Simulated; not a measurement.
# BeGe6Mn6, a composed functional: a self-consistent calculation at fixed positions

Program: an electronic-structure code (development build), plane waves with its own PAW datasets. The cell is a known structure type with other elements put in, at an estimated volume. It was generated, and needn't be a real material.

## Input

Lengths are in Å, energies in eV and positions fractional. Keys for the starting density, mixing and convergence are left out.

```yaml
crystal:
  lattice:
    - [2.502046, 4.333669, 0.0]
    - [-2.502046, 4.333669, 0.0]
    - [0.0, 0.0, 7.818512]
  atoms:
    - { symbol: Be, position: [0.0, 0.0, 0.0] }
    - { symbol: Ge, position: [0.3333, 0.3334, 0.5] }
    - { symbol: Ge, position: [0.6666, 0.6667, 0.5] }
    - { symbol: Ge, position: [0.3333, 0.3334, 0.0] }
    - { symbol: Ge, position: [0.6666, 0.6667, 0.0] }
    - { symbol: Ge, position: [0.0, 0.0, 0.3454] }
    - { symbol: Ge, position: [0.0, 0.0, 0.6546] }
    - { symbol: Mn, position: [0.5, 0.5, 0.2501] }
    - { symbol: Mn, position: [0.5, 0.0, 0.2501] }
    - { symbol: Mn, position: [0.0, 0.5, 0.2501] }
    - { symbol: Mn, position: [0.0, 0.5, 0.7499] }
    - { symbol: Mn, position: [0.5, 0.0, 0.7499] }
    - { symbol: Mn, position: [0.5, 0.5, 0.7499] }
kpoints:
  mp_grid: { grid: [4, 4, 3], shift: [0.0, 0.0, 0.0] }
magnetization:
  spin_polarized: false
scf:
  occupations: { method: gaussian, width: 0.0176 }
  lower_state_search: "off"
hamiltonian:
  pseudopotentials: { kind: paw }
  xc:
    exchange: { pbe: { weight: 1.0, kappa: 0.718, mu: 0.2573 } }
    correlation: lyp
basis:
  ecutwfc: 420
```

## Result

- Free energy: -49417.6974 eV per cell, -3801.3613 eV per atom (its zero depends on the PAW datasets)
- Energy extrapolated to zero smearing: -49417.6966 eV per cell
- Valence electrons: 176
- k-points at the start of the run: 14
- Spin: not polarised

Electrons near each atom are the smooth valence density's integral over a sphere (radii in Å: Be 1.31, Ge 1.40, Mn 1.40). The spheres may overlap, only waves up to 11 Å⁻¹ are summed, and the values aren't ionic charges.

| Atom | Electrons |
|---|---|
| Be 1 | 1.29 |
| Ge 2 | 13.50 |
| Ge 3 | 13.50 |
| Ge 4 | 13.40 |
| Ge 5 | 13.40 |
| Ge 6 | 13.28 |
| Ge 7 | 13.28 |
| Mn 8 | 15.15 |
| Mn 9 | 15.15 |
| Mn 10 | 15.15 |
| Mn 11 | 15.15 |
| Mn 12 | 15.15 |
| Mn 13 | 15.15 |

Long-wave Fourier components of the smooth valence density, as its integral over the cell times exp(-iG·r), in electrons:

| h k l | d, Å | Re | Im |
|---|---|---|---|
| 0 0 1 | 7.819 | -13.2 | 0.00 |
| 0 1 0 | 4.334 | -23.9 | 0.01 |
| 1 0 0 | 4.334 | -23.9 | -0.01 |
| 1 1 0 | 4.334 | -23.9 | 0.00 |
| 0 0 2 | 3.909 | -35.1 | 0.00 |
| 0 1 1 | 3.790 | -11.5 | 0.00 |
| 0 1 -1 | 3.790 | -11.5 | 0.00 |
| 1 0 1 | 3.790 | -11.5 | 0.00 |
| 1 0 -1 | 3.790 | -11.5 | 0.00 |
| 1 1 1 | 3.790 | -11.5 | 0.00 |
| 1 1 -1 | 3.790 | -11.5 | 0.00 |
| 0 1 2 | 2.903 | -5.01 | 0.01 |
| 0 1 -2 | 2.903 | -5.01 | 0.01 |
| 1 0 2 | 2.903 | -5.01 | -0.01 |

This state isn't known to be the ground state.
